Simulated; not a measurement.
# Cu4Ge5Ir2, PBE: a self-consistent calculation at fixed positions

Program: an electronic-structure code (development build), plane waves with its own PAW datasets. The cell is a known structure type with other elements put in, then strained and with its atoms displaced. It was generated, and needn't be a real material.

## Input

Lengths are in Å, energies in eV and positions fractional. Keys for the starting density, mixing and convergence are left out.

```yaml
crystal:
  lattice:
    - [0.010226, 3.797848, 0.000512]
    - [3.847602, 0.010226, 0.00659]
    - [1.910268, 1.902589, -10.868341]
  atoms:
    - { symbol: Cu, position: [0.448319, 0.433491, 0.119013] }
    - { symbol: Ge, position: [0.146288, 0.156199, 0.702377] }
    - { symbol: Cu, position: [0.529368, 0.544041, 0.921686] }
    - { symbol: Ir, position: [0.684914, 0.68559, 0.62869] }
    - { symbol: Ir, position: [0.98049, 0.020849, 0.002747] }
    - { symbol: Ge, position: [0.294443, 0.792086, 0.420493] }
    - { symbol: Ge, position: [0.79087, 0.281078, 0.411759] }
    - { symbol: Ge, position: [0.411962, 0.912034, 0.193345] }
    - { symbol: Ge, position: [0.913344, 0.398804, 0.190087] }
    - { symbol: Cu, position: [0.11703, 0.594871, 0.81203] }
    - { symbol: Cu, position: [0.593751, 0.084791, 0.811942] }
kpoints:
  mp_grid: { grid: [5, 5, 2], shift: [0.0, 0.5, 0.0] }
magnetization:
  spin_polarized: false
scf:
  occupations: { method: fermi_dirac }
  lower_state_search: "off"
hamiltonian:
  pseudopotentials: { kind: paw }
  xc: pbe
basis:
  ecutwfc: 420
```

## Result

- Free energy: -71838.9580 eV per cell, -6530.8144 eV per atom (its zero depends on the PAW datasets)
- Energy extrapolated to zero smearing: -71838.8723 eV per cell
- Valence electrons: 180
- k-points at the start of the run: 26
- Spin: not polarised

Electrons near each atom are the smooth valence density's integral over a sphere (radii in Å: Cu 1.40, Ge 1.40, Ir 1.40). The spheres may overlap, only waves up to 11 Å⁻¹ are summed, and the values aren't ionic charges.

| Atom | Electrons |
|---|---|
| Cu 1 | 20.28 |
| Ge 2 | 13.39 |
| Cu 3 | 19.25 |
| Ir 4 | 15.75 |
| Ir 5 | 15.77 |
| Ge 6 | 12.99 |
| Ge 7 | 13.02 |
| Ge 8 | 13.78 |
| Ge 9 | 13.90 |
| Cu 10 | 19.25 |
| Cu 11 | 19.23 |

Long-wave Fourier components of the smooth valence density, as its integral over the cell times exp(-iG·r), in electrons:

| h k l | d, Å | Re | Im |
|---|---|---|---|
| 0 0 1 | 10.872 | 31.4 | 16.1 |
| 0 0 2 | 5.436 | -16.3 | 4.78 |
| 0 1 0 | 3.791 | -14.9 | -1.73 |
| 0 1 1 | 3.787 | -19.2 | -3.15 |
| 1 0 0 | 3.741 | -18.6 | -0.15 |
| 1 0 1 | 3.741 | -14.1 | -0.97 |
| 0 0 3 | 3.624 | -27.0 | -20.0 |
| 0 1 -1 | 3.403 | -3.92 | -11.5 |
| 0 1 2 | 3.394 | -7.98 | 10.9 |
| 1 0 -1 | 3.364 | -9.57 | -8.76 |
| 1 0 2 | 3.364 | -3.36 | 10.5 |
| 0 1 -2 | 2.886 | 1.64 | 4.37 |
| 0 1 3 | 2.877 | -2.32 | -8.19 |
| 1 0 -2 | 2.861 | -1.62 | 7.73 |

This state isn't known to be the ground state.
